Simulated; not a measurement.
# Sb2Ga4, PBE with spin-orbit coupling: a self-consistent calculation at fixed positions

Program: an electronic-structure code (development build), plane waves with its own PAW datasets. The cell is a known structure type with other elements put in, at an estimated volume. It was generated, and needn't be a real material.

## Input

Lengths are in Å, energies in eV and positions fractional. Keys for the starting density, mixing and convergence are left out.

```yaml
crystal:
  lattice:
    - [0.0, 4.002011, 4.002011]
    - [4.002011, 0.0, 4.002011]
    - [4.002011, 4.002011, 0.0]
  atoms:
    - { symbol: Sb, position: [0.0, 0.0, 0.0] }
    - { symbol: Sb, position: [0.25, 0.25, 0.25] }
    - { symbol: Ga, position: [0.625, 0.625, 0.625] }
    - { symbol: Ga, position: [0.125, 0.625, 0.625] }
    - { symbol: Ga, position: [0.625, 0.625, 0.125] }
    - { symbol: Ga, position: [0.625, 0.125, 0.625] }
kpoints:
  mp_grid: { grid: [4, 4, 4], shift: [0.0, 0.0, 0.0] }
magnetization:
  noncollinear: true
  spin_orbit: true
scf:
  occupations: { method: fermi_dirac, width: 0.0436 }
hamiltonian:
  pseudopotentials: { kind: paw_fr }
  xc: pbe
basis:
  ecutwfc: 420
```

## Result

- Free energy: -28105.1971 eV per cell, -4684.1995 eV per atom (its zero depends on the PAW datasets)
- Energy extrapolated to zero smearing: -28105.1798 eV per cell
- Valence electrons: 82
- k-points at the start of the run: 8
- Spin: spinor wavefunctions, with every site's spin moment under 0.01 μB

Electrons near each atom are the smooth valence density's integral over a sphere (radii in Å: Sb 1.40, Ga 1.40). The spheres may overlap, only waves up to 11 Å⁻¹ are summed, and the values aren't ionic charges.

| Atom | Electrons |
|---|---|
| Sb 1 | 12.88 |
| Sb 2 | 12.88 |
| Ga 3 | 11.84 |
| Ga 4 | 11.84 |
| Ga 5 | 11.84 |
| Ga 6 | 11.84 |

Long-wave Fourier components of the smooth valence density, as its integral over the cell times exp(-iG·r), in electrons:

| h k l | d, Å | Re | Im |
|---|---|---|---|
| 0 0 1 | 4.621 | -3.77 | 3.77 |
| 0 1 0 | 4.621 | -3.77 | 3.77 |
| 1 0 0 | 4.621 | -3.77 | 3.77 |
| 1 1 1 | 4.621 | -3.77 | -3.77 |
| 0 1 -1 | 2.830 | 16.8 | 0.00 |
| 1 0 -1 | 2.830 | 16.8 | 0.00 |
| 1 1 2 | 2.830 | 16.8 | 0.00 |
| 1 2 1 | 2.830 | 16.8 | 0.00 |
| 1 -1 0 | 2.830 | 16.8 | 0.00 |
| 2 1 1 | 2.830 | 16.8 | 0.00 |
| 0 1 2 | 2.413 | 18.4 | 18.4 |
| 0 2 1 | 2.413 | 18.4 | 18.4 |
| 1 0 2 | 2.413 | 18.4 | 18.4 |
| 1 1 -1 | 2.413 | 18.4 | -18.4 |

This state isn't known to be the ground state.
